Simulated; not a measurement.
# As2Cs2H4O8, PBE: a self-consistent calculation at fixed positions

Program: an electronic-structure code (development build), plane waves with its own PAW datasets. The cell is strained, with displaced atoms. It was generated, and needn't be a real material.

## Input

Lengths are in Å, energies in eV and positions fractional. Keys for the starting density, mixing and convergence are left out.

```yaml
crystal:
  lattice:
    - [0.034115, 5.353874, 4.024558]
    - [-0.059858, -5.440878, 4.147302]
    - [5.840328, 0.092236, -4.104764]
  atoms:
    - { symbol: As, position: [0.005499, 0.007099, 0.002685] }
    - { symbol: As, position: [0.75716, 0.248467, 0.496309] }
    - { symbol: Cs, position: [0.505737, 0.497844, 0.017895] }
    - { symbol: Cs, position: [0.25038, 0.746263, 0.512675] }
    - { symbol: H, position: [0.016227, 0.64912, 0.924928] }
    - { symbol: H, position: [0.717676, 0.090096, 0.079438] }
    - { symbol: H, position: [0.836904, 0.961181, 0.580097] }
    - { symbol: H, position: [0.387531, 0.260413, 0.414955] }
    - { symbol: O, position: [0.224797, 0.275362, 0.234544] }
    - { symbol: O, position: [0.02743, 0.977656, 0.761965] }
    - { symbol: O, position: [0.728215, 0.290779, 0.267464] }
    - { symbol: O, position: [0.030791, 0.476844, 0.755139] }
    - { symbol: O, position: [0.026606, 0.792901, 0.062122] }
    - { symbol: O, position: [0.737711, 0.97085, 0.9516] }
    - { symbol: O, position: [0.709476, 0.977376, 0.448382] }
    - { symbol: O, position: [0.541409, 0.278212, 0.559628] }
kpoints:
  mp_grid: { grid: [3, 3, 3], shift: [0.5, 0.5, 0.0] }
magnetization:
  spin_polarized: false
scf:
  occupations: { method: fermi_dirac, width: 0.1094 }
  lower_state_search: "off"
hamiltonian:
  pseudopotentials: { kind: paw }
  xc: pbe
basis:
  ecutwfc: 420
```

## Result

- Free energy: -25658.0457 eV per cell, -1603.6279 eV per atom (its zero depends on the PAW datasets)
- Energy extrapolated to zero smearing: -25658.0457 eV per cell
- Valence electrons: 100
- k-points at the start of the run: 14
- Spin: not polarised

Electrons near each atom are the smooth valence density's integral over a sphere (radii in Å: As 1.40, Cs 1.40, H 0.66, O 0.95). The spheres may overlap, only waves up to 11 Å⁻¹ are summed, and the values aren't ionic charges.

| Atom | Electrons |
|---|---|
| As 1 | 16.79 |
| As 2 | 16.37 |
| Cs 3 | 6.70 |
| Cs 4 | 6.70 |
| H 5 | 0.88 |
| H 6 | 0.88 |
| H 7 | 0.81 |
| H 8 | 0.77 |
| O 9 | 5.73 |
| O 10 | 5.74 |
| O 11 | 5.72 |
| O 12 | 5.66 |
| O 13 | 5.90 |
| O 14 | 5.98 |
| O 15 | 5.90 |
| O 16 | 5.87 |

Long-wave Fourier components of the smooth valence density, as its integral over the cell times exp(-iG·r), in electrons:

| h k l | d, Å | Re | Im |
|---|---|---|---|
| 0 0 1 | 5.827 | 0.54 | -0.87 |
| 0 1 -1 | 5.770 | 17.4 | 15.4 |
| 0 1 0 | 5.695 | 16.5 | -16.9 |
| 1 0 0 | 5.654 | 17.0 | 16.5 |
| 1 0 -1 | 5.628 | 16.6 | -18.2 |
| 1 -1 0 | 5.396 | 0.30 | 0.33 |
| 1 1 -1 | 4.085 | 0.44 | -0.05 |
| 1 -1 1 | 3.993 | 33.3 | -1.41 |
| 1 -1 -1 | 3.926 | 33.9 | 0.49 |
| 0 1 -2 | 3.368 | 16.9 | -1.87 |
| 1 1 -2 | 3.355 | 27.3 | 18.3 |
| 1 1 0 | 3.335 | 28.5 | 18.0 |
| 1 0 1 | 3.335 | 18.4 | -2.38 |
| 0 1 1 | 3.324 | 1.53 | 16.8 |

This state isn't known to be the ground state.
